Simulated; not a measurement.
# O2, PBE: a self-consistent calculation at fixed positions

Program: an electronic-structure code (development build), plane waves with its own PAW datasets. The system is an isolated atom, molecule or cluster in a periodic box.

## Input

Lengths are in Å, energies in eV and positions fractional. Keys for the starting density, mixing and convergence are left out.

```yaml
crystal:
  lattice:
    - [9.125953, 0.0, 0.0]
    - [0.0, 9.125953, 0.0]
    - [0.0, 0.0, 9.125953]
  atoms:
    - { symbol: O, position: [0.5, 0.5, 0.424764595], spin: 2.0 }
    - { symbol: O, position: [0.5, 0.5, 0.575235405], spin: 0.0 }
kpoints:
  mp_grid: { grid: [1, 1, 1], shift: [0.0, 0.0, 0.0] }
magnetization:
  spin_polarized: true
scf:
  occupations: { method: gaussian, width: 0.0113 }
hamiltonian:
  pseudopotentials: { kind: paw }
  xc: pbe
basis:
  ecutwfc: 420
```

## Result

- Free energy: -1129.3347 eV per cell, -564.6674 eV per atom (its zero depends on the PAW datasets)
- Energy extrapolated to zero smearing: -1129.3347 eV per cell
- Valence electrons: 12
- k-points at the start of the run: 1
- Spin: collinear
- Total spin moment of the cell: about 2.0 μB

Electrons near each atom are the smooth valence density's integral over a sphere (radii in Å: O 0.95). The spheres may overlap, only waves up to 11 Å⁻¹ are summed, and the values aren't ionic charges. The spin moments are the program's own, from other spheres that don't overlap.

| Atom | Electrons | Spin moment, μB |
|---|---|---|
| O 1 | 5.46 | 0.66 |
| O 2 | 5.46 | 0.66 |

Long-wave Fourier components of the smooth valence density, as its integral over the cell times exp(-iG·r), in electrons:

| h k l | d, Å | Re | Im |
|---|---|---|---|
| 0 0 1 | 9.126 | -10.3 | 0.00 |
| 0 1 0 | 9.126 | -11.5 | 0.00 |
| 1 0 0 | 9.126 | -11.5 | 0.00 |
| 0 1 1 | 6.453 | 9.84 | 0.00 |
| 0 1 -1 | 6.453 | 9.84 | 0.00 |
| 1 0 1 | 6.453 | 9.84 | 0.00 |
| 1 0 -1 | 6.453 | 9.84 | 0.00 |
| 1 1 0 | 6.453 | 11.0 | 0.00 |
| 1 -1 0 | 6.453 | 11.0 | 0.00 |
| 1 1 1 | 5.269 | -9.44 | 0.00 |
| 1 1 -1 | 5.269 | -9.44 | 0.00 |
| 1 -1 1 | 5.269 | -9.44 | 0.00 |
| 1 -1 -1 | 5.269 | -9.44 | 0.00 |
| 0 0 2 | 4.563 | 5.95 | 0.00 |

This state isn't known to be the ground state.
